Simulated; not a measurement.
# H4Ce2Au2, BLYP: a self-consistent calculation at fixed positions

Program: an electronic-structure code (development build), plane waves with its own PAW datasets. The cell is a known structure type with other elements put in, then strained and with its atoms displaced. It was generated, and needn't be a real material.

## Input

Lengths are in Å, energies in eV and positions fractional. Keys for the starting density, mixing and convergence are left out.

```yaml
crystal:
  lattice:
    - [3.871561, -0.057901, -0.089692]
    - [-0.057901, 3.719466, -0.080069]
    - [-0.192589, -0.171926, 8.57254]
  atoms:
    - { symbol: H, position: [0.249994, 0.247131, 0.81312] }
    - { symbol: H, position: [0.753616, 0.744126, 0.177552] }
    - { symbol: Ce, position: [0.738031, 0.765714, 0.762223] }
    - { symbol: Ce, position: [0.247955, 0.224656, 0.236394] }
    - { symbol: H, position: [0.75922, 0.238616, 0.49439] }
    - { symbol: H, position: [0.235205, 0.759417, 0.494611] }
    - { symbol: Au, position: [0.764405, 0.238311, 0.996617] }
    - { symbol: Au, position: [0.256522, 0.743319, 0.998706] }
kpoints:
  mp_grid: { grid: [5, 5, 2], shift: [0.0, 0.0, 0.5] }
magnetization:
  spin_polarized: false
scf:
  occupations: { method: fermi_dirac }
  lower_state_search: "off"
hamiltonian:
  pseudopotentials: { kind: paw }
  xc: blyp
basis:
  ecutwfc: 420
```

## Result

- Free energy: -39602.0669 eV per cell, -4950.2584 eV per atom (its zero depends on the PAW datasets)
- Energy extrapolated to zero smearing: -39601.8617 eV per cell
- Valence electrons: 66
- k-points at the start of the run: 25
- Spin: not polarised

Electrons near each atom are the smooth valence density's integral over a sphere (radii in Å: H 0.66, Ce 1.40, Au 1.40). The spheres may overlap, only waves up to 11 Å⁻¹ are summed, and the values aren't ionic charges.

| Atom | Electrons |
|---|---|
| H 1 | 0.62 |
| H 2 | 0.62 |
| Ce 3 | 9.48 |
| Ce 4 | 9.46 |
| H 5 | 0.57 |
| H 6 | 0.57 |
| Au 7 | 18.37 |
| Au 8 | 18.35 |

Long-wave Fourier components of the smooth valence density, as its integral over the cell times exp(-iG·r), in electrons:

| h k l | d, Å | Re | Im |
|---|---|---|---|
| 0 0 1 | 8.560 | 36.0 | 0.48 |
| 0 0 2 | 4.280 | 16.2 | 0.83 |
| 1 0 0 | 3.867 | 0.47 | -0.07 |
| 0 1 0 | 3.716 | 2.19 | 0.07 |
| 1 0 -1 | 3.587 | 11.0 | 0.47 |
| 1 0 1 | 3.464 | -9.50 | -0.57 |
| 0 1 -1 | 3.463 | 10.0 | 0.31 |
| 0 1 1 | 3.357 | -8.66 | -0.25 |
| 1 0 -2 | 2.938 | 1.89 | 0.05 |
| 0 1 -2 | 2.867 | -0.35 | 0.04 |
| 0 0 3 | 2.853 | 17.2 | 0.68 |
| 1 0 2 | 2.805 | 0.01 | -0.02 |
| 0 1 2 | 2.748 | -0.80 | 0.05 |
| 1 -1 0 | 2.723 | -13.5 | 2.65 |

This state isn't known to be the ground state.
